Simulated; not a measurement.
# Cl8Y8, a composed functional: a self-consistent calculation at fixed positions

Program: an electronic-structure code (development build), plane waves with its own PAW datasets. The cell is a slab in vacuum. It was generated, and needn't be a real material.

## Input

Lengths are in Å, energies in eV and positions fractional. Keys for the starting density, mixing and convergence are left out.

```yaml
crystal:
  lattice:
    - [9.846708, 0.0, 0.0]
    - [-0.720944, -3.640366, 0.0]
    - [0.0, 0.0, 29.33739511]
  atoms:
    - { symbol: Cl, position: [0.113428, 0.689489, 0.34114824] }
    - { symbol: Cl, position: [0.088199, 0.233677, 0.47021203] }
    - { symbol: Cl, position: [0.033451, 0.649537, 0.5777313] }
    - { symbol: Cl, position: [0.012222, 0.227476, 0.69965173] }
    - { symbol: Cl, position: [0.774662, 0.036351, 0.37378095] }
    - { symbol: Cl, position: [0.757162, 0.533832, 0.48833839] }
    - { symbol: Cl, position: [0.719165, 0.993067, 0.59159654] }
    - { symbol: Cl, position: [0.640242, 0.527814, 0.71026739] }
    - { symbol: "Y", position: [0.612079, 0.393106, 0.32942206] }
    - { symbol: "Y", position: [0.572373, 0.042503, 0.43498863] }
    - { symbol: "Y", position: [0.554591, 0.426825, 0.55251803] }
    - { symbol: "Y", position: [0.501681, 0.045283, 0.67327459] }
    - { symbol: "Y", position: [0.340309, 0.789822, 0.28973261] }
    - { symbol: "Y", position: [0.268811, 0.321862, 0.38964683] }
    - { symbol: "Y", position: [0.242345, 0.728748, 0.50694268] }
    - { symbol: "Y", position: [0.22102, 0.367558, 0.61657935] }
kpoints:
  mp_grid: { grid: [2, 5, 1], shift: [0.5, 0.5, 0.0] }
magnetization:
  spin_polarized: false
scf:
  occupations: { method: fermi_dirac }
  lower_state_search: "off"
hamiltonian:
  pseudopotentials: { kind: paw }
  xc: { exchange: r2scan, correlation: pbe }
efield:
  axis: 3
  dipole_correction: true
basis:
  ecutwfc: 500
```

## Result

- Free energy: -39563.8287 eV per cell, -2472.7393 eV per atom (its zero depends on the PAW datasets)
- Energy extrapolated to zero smearing: -39563.6059 eV per cell
- Valence electrons: 144
- k-points at the start of the run: 5
- Spin: not polarised

Electrons near each atom are the smooth valence density's integral over a sphere (radii in Å: Cl 1.28, Y 1.40). The spheres may overlap, only waves up to 11 Å⁻¹ are summed, and the values aren't ionic charges.

| Atom | Electrons |
|---|---|
| Cl 1 | 6.32 |
| Cl 2 | 6.35 |
| Cl 3 | 6.27 |
| Cl 4 | 6.13 |
| Cl 5 | 6.32 |
| Cl 6 | 6.26 |
| Cl 7 | 6.27 |
| Cl 8 | 6.36 |
| Y 9 | 8.79 |
| Y 10 | 8.73 |
| Y 11 | 8.72 |
| Y 12 | 8.82 |
| Y 13 | 8.80 |
| Y 14 | 8.76 |
| Y 15 | 8.82 |
| Y 16 | 8.68 |

Long-wave Fourier components of the smooth valence density, as its integral over the cell times exp(-iG·r), in electrons:

| h k l | d, Å | Re | Im |
|---|---|---|---|
| 0 0 1 | 29.337 | -98.8 | -2.63 |
| 0 0 2 | 14.669 | 13.4 | 2.88 |
| 0 0 3 | 9.779 | 28.2 | 0.24 |
| 1 0 0 | 9.659 | -20.8 | -8.88 |
| 1 0 1 | 9.175 | 3.38 | 10.8 |
| 1 0 -1 | 9.175 | 18.7 | 1.25 |
| 1 0 2 | 8.067 | 7.18 | -3.84 |
| 1 0 -2 | 8.067 | 4.33 | 2.53 |
| 0 0 4 | 7.334 | -10.1 | -5.68 |
| 1 0 3 | 6.872 | -1.03 | -2.56 |
| 1 0 -3 | 6.872 | -18.3 | -1.39 |
| 0 0 5 | 5.867 | -15.3 | 9.41 |
| 1 0 4 | 5.841 | -4.77 | 0.85 |
| 1 0 -4 | 5.841 | 5.39 | 1.50 |

This state isn't known to be the ground state.
